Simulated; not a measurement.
# Y2Ag2Bi2, r2SCAN: a self-consistent calculation at fixed positions

Program: an electronic-structure code (development build), plane waves with its own PAW datasets. The cell is a known structure type with other elements put in, then strained and with its atoms displaced. It was generated, and needn't be a real material.

## Input

Lengths are in Å, energies in eV and positions fractional. Keys for the starting density, mixing and convergence are left out.

```yaml
crystal:
  lattice:
    - [4.68869, 0.069603, -0.054502]
    - [-2.284067, 4.193003, -0.06783]
    - [-0.094786, -0.190939, 7.97624]
  atoms:
    - { symbol: "Y", position: [0.986997, 0.999214, 0.998886] }
    - { symbol: "Y", position: [0.0731, 0.108095, 0.493906] }
    - { symbol: Ag, position: [0.351947, 0.701665, 0.25885] }
    - { symbol: Ag, position: [0.573475, 0.320675, 0.740426] }
    - { symbol: Bi, position: [0.360488, 0.674546, 0.740306] }
    - { symbol: Bi, position: [0.635357, 0.389636, 0.2545] }
kpoints:
  mp_grid: { grid: [4, 4, 3], shift: [0.5, 0.0, 0.5] }
magnetization:
  spin_polarized: false
scf:
  occupations: { method: cold, width: 0.0128 }
  lower_state_search: "off"
hamiltonian:
  pseudopotentials: { kind: paw }
  xc: r2scan
basis:
  ecutwfc: 500
```

## Result

- Free energy: -47749.9044 eV per cell, -7958.3174 eV per atom (its zero depends on the PAW datasets)
- Energy extrapolated to zero smearing: -47749.9044 eV per cell
- Valence electrons: 90
- k-points at the start of the run: 24
- Spin: not polarised

Electrons near each atom are the smooth valence density's integral over a sphere (radii in Å: Y 1.40, Ag 1.40, Bi 1.40). The spheres may overlap, only waves up to 11 Å⁻¹ are summed, and the values aren't ionic charges.

| Atom | Electrons |
|---|---|
| Y 1 | 8.72 |
| Y 2 | 8.83 |
| Ag 3 | 18.27 |
| Ag 4 | 18.39 |
| Bi 5 | 13.18 |
| Bi 6 | 13.11 |

Long-wave Fourier components of the smooth valence density, as its integral over the cell times exp(-iG·r), in electrons:

| h k l | d, Å | Re | Im |
|---|---|---|---|
| 0 0 1 | 7.968 | -3.27 | -0.33 |
| 0 1 0 | 4.223 | -11.5 | -1.03 |
| 1 0 0 | 4.148 | -23.0 | -8.21 |
| 1 -1 0 | 4.050 | 0.81 | -1.65 |
| 0 0 2 | 3.984 | -36.3 | -0.19 |
| 0 1 -1 | 3.804 | -9.23 | 2.86 |
| 1 0 -1 | 3.745 | 5.75 | 8.24 |
| 0 1 1 | 3.663 | 14.2 | 4.76 |
| 1 0 1 | 3.617 | -0.96 | -0.36 |
| 1 -1 1 | 3.614 | 8.34 | 2.97 |
| 1 -1 -1 | 3.606 | -6.74 | -4.87 |
| 0 1 -2 | 2.967 | 28.9 | -6.50 |
| 1 0 -2 | 2.936 | 37.0 | 1.49 |
| 1 -1 2 | 2.844 | 18.0 | 4.34 |

This state isn't known to be the ground state.
